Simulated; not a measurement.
# F11Yb4, a composed functional: a self-consistent calculation at fixed positions

Program: an electronic-structure code (development build), plane waves with its own PAW datasets. The cell is a crystal's, with a point defect. It was generated, and needn't be a real material.

## Input

Lengths are in Å, energies in eV and positions fractional. Keys for the starting density, mixing and convergence are left out.

```yaml
crystal:
  lattice:
    - [6.317949, 0.033171, -0.024826]
    - [0.036196, 6.900164, -0.051386]
    - [-0.017691, -0.033558, 4.322416]
  atoms:
    - { symbol: F, position: [0.025171, 0.251112, 0.846778] }
    - { symbol: F, position: [0.496826, 0.751274, 0.38134] }
    - { symbol: F, position: [0.500547, 0.242399, 0.594925] }
    - { symbol: F, position: [0.982904, 0.731121, 0.106912] }
    - { symbol: F, position: [0.170329, 0.051777, 0.363082] }
    - { symbol: F, position: [0.339867, 0.937276, 0.866459] }
    - { symbol: F, position: [0.679824, 0.418491, 0.134553] }
    - { symbol: F, position: [0.820734, 0.556478, 0.610463] }
    - { symbol: F, position: [0.846061, 0.964767, 0.608062] }
    - { symbol: F, position: [0.651583, 0.072607, 0.130624] }
    - { symbol: F, position: [0.339376, 0.567766, 0.836338] }
    - { symbol: Yb, position: [0.370509, 0.26883, 0.083415] }
    - { symbol: Yb, position: [0.12235, 0.758813, 0.553515] }
    - { symbol: Yb, position: [0.867874, 0.24144, 0.45973] }
    - { symbol: Yb, position: [0.651424, 0.754341, 0.95543] }
kpoints:
  mp_grid: { grid: [3, 3, 4], shift: [0.0, 0.5, 0.5] }
magnetization:
  spin_polarized: false
scf:
  occupations: { method: gaussian, width: 0.2392 }
  lower_state_search: "off"
hamiltonian:
  pseudopotentials: { kind: paw }
  xc: { exchange: b88, correlation: lda }
total_charge: 2
basis:
  ecutwfc: 420
```

## Result

- Free energy: -64691.9983 eV per cell, -4312.7999 eV per atom (its zero depends on the PAW datasets)
- Energy extrapolated to zero smearing: -64691.3957 eV per cell
- Valence electrons: 171
- k-points at the start of the run: 18
- Spin: not polarised

Electrons near each atom are the smooth valence density's integral over a sphere (radii in Å: F 0.96, Yb 1.40). The spheres may overlap, only waves up to 11 Å⁻¹ are summed, and the values aren't ionic charges.

| Atom | Electrons |
|---|---|
| F 1 | 6.77 |
| F 2 | 6.69 |
| F 3 | 6.69 |
| F 4 | 6.76 |
| F 5 | 6.72 |
| F 6 | 6.66 |
| F 7 | 6.73 |
| F 8 | 6.72 |
| F 9 | 6.78 |
| F 10 | 6.73 |
| F 11 | 6.72 |
| Yb 12 | 21.73 |
| Yb 13 | 21.81 |
| Yb 14 | 22.13 |
| Yb 15 | 21.78 |

Long-wave Fourier components of the smooth valence density, as its integral over the cell times exp(-iG·r), in electrons:

| h k l | d, Å | Re | Im |
|---|---|---|---|
| 0 1 0 | 6.899 | 6.93 | 0.90 |
| 1 0 0 | 6.317 | -1.52 | 8.29 |
| 1 1 0 | 4.684 | 5.51 | -0.17 |
| 1 -1 0 | 4.635 | 3.58 | -7.99 |
| 0 0 1 | 4.322 | -0.82 | 1.84 |
| 0 1 -1 | 3.688 | 12.7 | 4.87 |
| 0 1 1 | 3.638 | -26.7 | -1.45 |
| 1 0 -1 | 3.580 | -44.3 | -9.33 |
| 1 0 1 | 3.554 | -37.7 | 5.33 |
| 0 2 0 | 3.450 | -63.4 | -1.52 |
| 1 1 -1 | 3.202 | -45.0 | 3.86 |
| 1 -1 1 | 3.168 | 26.8 | 0.73 |
| 2 0 0 | 3.159 | -3.94 | 6.01 |
| 1 -1 -1 | 3.154 | 43.2 | 6.20 |

This state isn't known to be the ground state.
